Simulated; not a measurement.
# Cu2Al2O4, r2SCAN +U: a self-consistent calculation at fixed positions

Program: an electronic-structure code (development build), plane waves with its own PAW datasets. The cell matches entry 1531583 of the Crystallography Open Database, at 0.976 times its volume per atom.

## Input

Lengths are in Å, energies in eV and positions fractional. Keys for the starting density, mixing and convergence are left out.

```yaml
crystal:
  lattice:
    - [2.7962917, 0.0, 0.0]
    - [-1.39814585, 2.421664, 0.0]
    - [0.0, 0.0, 11.18189338]
  atoms:
    - { symbol: Cu, position: [0.3333, 0.6667, 0.25] }
    - { symbol: Cu, position: [0.6666, 0.3333, 0.75] }
    - { symbol: Al, position: [0.0, 0.0, 0.0] }
    - { symbol: Al, position: [0.0, 0.0, 0.5] }
    - { symbol: O, position: [0.3333, 0.6667, 0.0843] }
    - { symbol: O, position: [0.6666, 0.3333, 0.5843] }
    - { symbol: O, position: [0.3333, 0.6667, 0.4157] }
    - { symbol: O, position: [0.6667, 0.3334, 0.9157] }
kpoints:
  mp_grid: { grid: [7, 7, 2], shift: [0.0, 0.0, 0.5] }
magnetization:
  spin_polarized: true
scf:
  occupations: { method: fermi_dirac }
hamiltonian:
  pseudopotentials: { kind: paw }
  xc: r2scan
  hubbard: { projectors: atomic, sites: [{ species: Cu, l: d, u_eff: 2.56 }] }
basis:
  ecutwfc: 500
```

## Result

- Free energy: -16624.9062 eV per cell, -2078.1133 eV per atom (its zero depends on the PAW datasets)
- Energy extrapolated to zero smearing: -16624.9062 eV per cell
- Valence electrons: 68
- k-points at the start of the run: 49
- Spin: collinear, with every site's spin moment under 0.01 μB

Electrons near each atom are the smooth valence density's integral over a sphere (radii in Å: Cu 1.40, Al 1.40, O 0.95). The spheres may overlap, only waves up to 11 Å⁻¹ are summed, and the values aren't ionic charges.

| Atom | Electrons |
|---|---|
| Cu 1 | 19.03 |
| Cu 2 | 19.03 |
| Al 3 | 4.43 |
| Al 4 | 4.43 |
| O 5 | 5.94 |
| O 6 | 5.95 |
| O 7 | 5.95 |
| O 8 | 5.94 |

Long-wave Fourier components of the smooth valence density, as its integral over the cell times exp(-iG·r), in electrons:

| h k l | d, Å | Re | Im |
|---|---|---|---|
| 0 0 2 | 5.591 | -20.3 | 0.00 |
| 0 0 4 | 2.796 | 20.1 | 0.00 |
| 0 1 0 | 2.422 | -20.5 | 0.00 |
| 1 0 0 | 2.422 | -20.5 | -0.01 |
| 1 -1 0 | 2.422 | -20.5 | -0.01 |
| 0 1 1 | 2.367 | 28.8 | 0.00 |
| 0 1 -1 | 2.367 | -28.8 | 0.00 |
| 1 0 1 | 2.367 | -28.8 | -0.01 |
| 1 0 -1 | 2.367 | 28.8 | 0.01 |
| 1 -1 1 | 2.367 | 28.8 | 0.01 |
| 1 -1 -1 | 2.367 | -28.8 | -0.01 |
| 0 1 2 | 2.222 | 8.88 | 0.00 |
| 0 1 -2 | 2.222 | 8.88 | 0.00 |
| 1 0 2 | 2.222 | 8.89 | 0.00 |

This state isn't known to be the ground state.
